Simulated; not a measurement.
# Pb2Ti2O6, PBE +U: a self-consistent calculation at fixed positions

Program: an electronic-structure code (development build), plane waves with its own PAW datasets. The cell matches entry 2107523 of the Crystallography Open Database, at 0.964 times its volume per atom.

## Input

Lengths are in Å, energies in eV and positions fractional. Keys for the starting density, mixing and convergence are left out.

```yaml
crystal:
  lattice:
    - [3.86407051, 3.86407051, 0.0]
    - [0.0, 3.86407051, 4.07408186]
    - [3.86407051, 0.0, 4.07408186]
  atoms:
    - { symbol: Pb, position: [0.0, 0.0, 0.0] }
    - { symbol: Pb, position: [0.5, 0.5, 0.5] }
    - { symbol: Ti, position: [0.23265, 0.26735, 0.26735] }
    - { symbol: Ti, position: [0.73265, 0.76735, 0.76735] }
    - { symbol: O, position: [0.449, 0.051, 0.051] }
    - { symbol: O, position: [0.949, 0.551, 0.551] }
    - { symbol: O, position: [0.4475, 0.5525, 0.0525] }
    - { symbol: O, position: [0.9475, 0.0525, 0.5525] }
    - { symbol: O, position: [0.4475, 0.0525, 0.5525] }
    - { symbol: O, position: [0.9475, 0.5525, 0.0525] }
kpoints:
  mp_grid: { grid: [4, 4, 4], shift: [0.0, 0.5, 0.5] }
magnetization:
  spin_polarized: true
scf:
  occupations: { method: fermi_dirac }
hamiltonian:
  pseudopotentials: { kind: paw }
  xc: pbe
  hubbard:
    projectors: all-electron-ortho-atomic
    sites:
      - { species: Ti, l: d, u_eff: 4.08 }
      - { species: O, l: p, u_eff: 4.35 }
total_charge: 2
basis:
  ecutwfc: 420
```

## Result

- Free energy: -32226.5597 eV per cell, -3222.6560 eV per atom (its zero depends on the PAW datasets)
- Energy extrapolated to zero smearing: -32226.4958 eV per cell
- Valence electrons: 86
- k-points at the start of the run: 11
- Spin: collinear
- Total spin moment of the cell: about 1.4 μB

Electrons near each atom are the smooth valence density's integral over a sphere (radii in Å: Pb 1.40, Ti 1.40, O 0.95). The spheres may overlap, only waves up to 11 Å⁻¹ are summed, and the values aren't ionic charges. The spin moments are the program's own, from other spheres that don't overlap.

| Atom | Electrons | Spin moment, μB |
|---|---|---|
| Pb 1 | 11.59 | 0.07 |
| Pb 2 | 11.59 | 0.07 |
| Ti 3 | 11.88 | -0.04 |
| Ti 4 | 11.88 | -0.04 |
| O 5 | 5.70 | 0.09 |
| O 6 | 5.70 | 0.09 |
| O 7 | 5.69 | 0.26 |
| O 8 | 5.69 | 0.26 |
| O 9 | 5.69 | 0.26 |
| O 10 | 5.69 | 0.26 |

Long-wave Fourier components of the smooth valence density, as its integral over the cell times exp(-iG·r), in electrons:

| h k l | d, Å | Re | Im |
|---|---|---|---|
| 0 1 1 | 4.074 | -5.77 | 10.1 |
| 1 0 1 | 3.864 | -8.58 | 0.00 |
| 1 1 0 | 3.864 | -8.58 | 0.00 |
| 1 0 -1 | 2.804 | 19.9 | -2.29 |
| 1 1 2 | 2.804 | 19.9 | 2.29 |
| 1 2 1 | 2.804 | 19.9 | 2.29 |
| 1 -1 0 | 2.804 | 19.9 | -2.29 |
| 0 1 -1 | 2.732 | 18.0 | 0.00 |
| 2 1 1 | 2.732 | 18.0 | 0.00 |
| 0 0 2 | 2.269 | 16.9 | -10.7 |
| 0 2 0 | 2.269 | 16.9 | -10.7 |
| 2 0 0 | 2.269 | 16.9 | 10.7 |
| 2 2 2 | 2.269 | 16.9 | -10.7 |
| 0 2 2 | 2.037 | 22.4 | -22.1 |

This state isn't known to be the ground state.
